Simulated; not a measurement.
# Mn2O12Mo2Ba4, PBE +U: a self-consistent calculation at fixed positions

Program: an electronic-structure code (development build), plane waves with its own PAW datasets. The cell matches entry 1533568 of the Crystallography Open Database, at 1.006 times its volume per atom.

## Input

Lengths are in Å, energies in eV and positions fractional. Keys for the starting density, mixing and convergence are left out.

```yaml
crystal:
  lattice:
    - [4.09146419, 8.18292838, 4.09146419]
    - [4.09146419, 0.0, 4.09146419]
    - [-4.09146419, 0.0, 4.09146419]
  atoms:
    - { symbol: Mn, position: [0.0, 0.0, 0.0], spin: 4.5 }
    - { symbol: Mn, position: [0.5, 0.0, 0.5], spin: -4.5 }
    - { symbol: O, position: [0.0, 0.2643, 0.7357] }
    - { symbol: O, position: [0.5, 0.2643, 0.2357] }
    - { symbol: O, position: [0.2643, 0.7357, 0.0] }
    - { symbol: O, position: [0.7643, 0.7357, 0.5] }
    - { symbol: O, position: [0.0, 0.7357, 0.2643] }
    - { symbol: O, position: [0.5, 0.7357, 0.7643] }
    - { symbol: O, position: [0.2357, 0.2643, 0.5] }
    - { symbol: O, position: [0.7357, 0.2643, 0.0] }
    - { symbol: O, position: [0.0, 0.2643, 0.2643] }
    - { symbol: O, position: [0.5, 0.2643, 0.7643] }
    - { symbol: O, position: [0.0, 0.7357, 0.7357] }
    - { symbol: O, position: [0.5, 0.7357, 0.2357] }
    - { symbol: Mo, position: [0.0, 0.5, 0.5], spin: 2.0 }
    - { symbol: Mo, position: [0.5, 0.5, 0.0], spin: -2.0 }
    - { symbol: Ba, position: [0.25, 0.25, 0.0] }
    - { symbol: Ba, position: [0.75, 0.25, 0.5] }
    - { symbol: Ba, position: [0.25, 0.75, 0.5] }
    - { symbol: Ba, position: [0.75, 0.75, 0.0] }
kpoints:
  mp_grid: { grid: [3, 4, 3], shift: [0.0, 0.5, 0.5] }
magnetization:
  spin_polarized: true
scf:
  occupations: { method: fermi_dirac }
hamiltonian:
  pseudopotentials: { kind: paw }
  xc: pbe
  hubbard: { projectors: atomic, sites: [{ species: Mn, l: d, u_eff: 6.09 }] }
basis:
  ecutwfc: 420
```

## Result

- Free energy: -48331.3970 eV per cell, -2416.5699 eV per atom (its zero depends on the PAW datasets)
- Energy extrapolated to zero smearing: -48331.3966 eV per cell
- Valence electrons: 170
- k-points at the start of the run: 12
- Spin: collinear
- Total spin moment of the cell: about 0.0 μB

Electrons near each atom are the smooth valence density's integral over a sphere (radii in Å: Mn 1.40, O 0.95, Mo 1.40, Ba 1.40). The spheres may overlap, only waves up to 11 Å⁻¹ are summed, and the values aren't ionic charges. The spin moments are the program's own, from other spheres that don't overlap.

| Atom | Electrons | Spin moment, μB |
|---|---|---|
| Mn 1 | 14.20 | 4.24 |
| Mn 2 | 14.20 | -4.24 |
| O 3 | 5.72 | 0.01 |
| O 4 | 5.72 | -0.01 |
| O 5 | 5.72 | 0.00 |
| O 6 | 5.72 | 0.00 |
| O 7 | 5.72 | 0.01 |
| O 8 | 5.72 | -0.01 |
| O 9 | 5.72 | 0.00 |
| O 10 | 5.72 | 0.00 |
| O 11 | 5.72 | 0.01 |
| O 12 | 5.72 | -0.01 |
| O 13 | 5.72 | 0.01 |
| O 14 | 5.72 | -0.01 |
| Mo 15 | 13.71 | 0.02 |
| Mo 16 | 13.71 | -0.02 |
| Ba 17 | 7.39 | 0.00 |
| Ba 18 | 7.39 | 0.00 |
| Ba 19 | 7.39 | 0.00 |
| Ba 20 | 7.39 | 0.00 |

Long-wave Fourier components of the smooth valence density, as its integral over the cell times exp(-iG·r), in electrons:

| h k l | d, Å | Re | Im |
|---|---|---|---|
| 0 1 0 | 4.724 | -1.72 | 0.00 |
| 1 0 1 | 4.724 | -1.72 | 0.00 |
| 1 0 -1 | 4.724 | -1.72 | 0.00 |
| 2 1 0 | 4.724 | -1.72 | 0.00 |
| 1 1 1 | 4.091 | 42.8 | 0.00 |
| 1 1 -1 | 4.091 | 42.8 | 0.00 |
| 2 0 0 | 4.091 | 42.8 | 0.00 |
| 0 0 2 | 2.893 | 30.3 | 0.00 |
| 1 -1 1 | 2.893 | 30.3 | 0.00 |
| 1 -1 -1 | 2.893 | 30.3 | 0.00 |
| 2 2 0 | 2.893 | 30.3 | 0.00 |
| 3 1 1 | 2.893 | 30.3 | 0.00 |
| 3 1 -1 | 2.893 | 30.3 | 0.00 |
| 2 1 -2 | 2.467 | 7.64 | 0.00 |

This state isn't known to be the ground state.
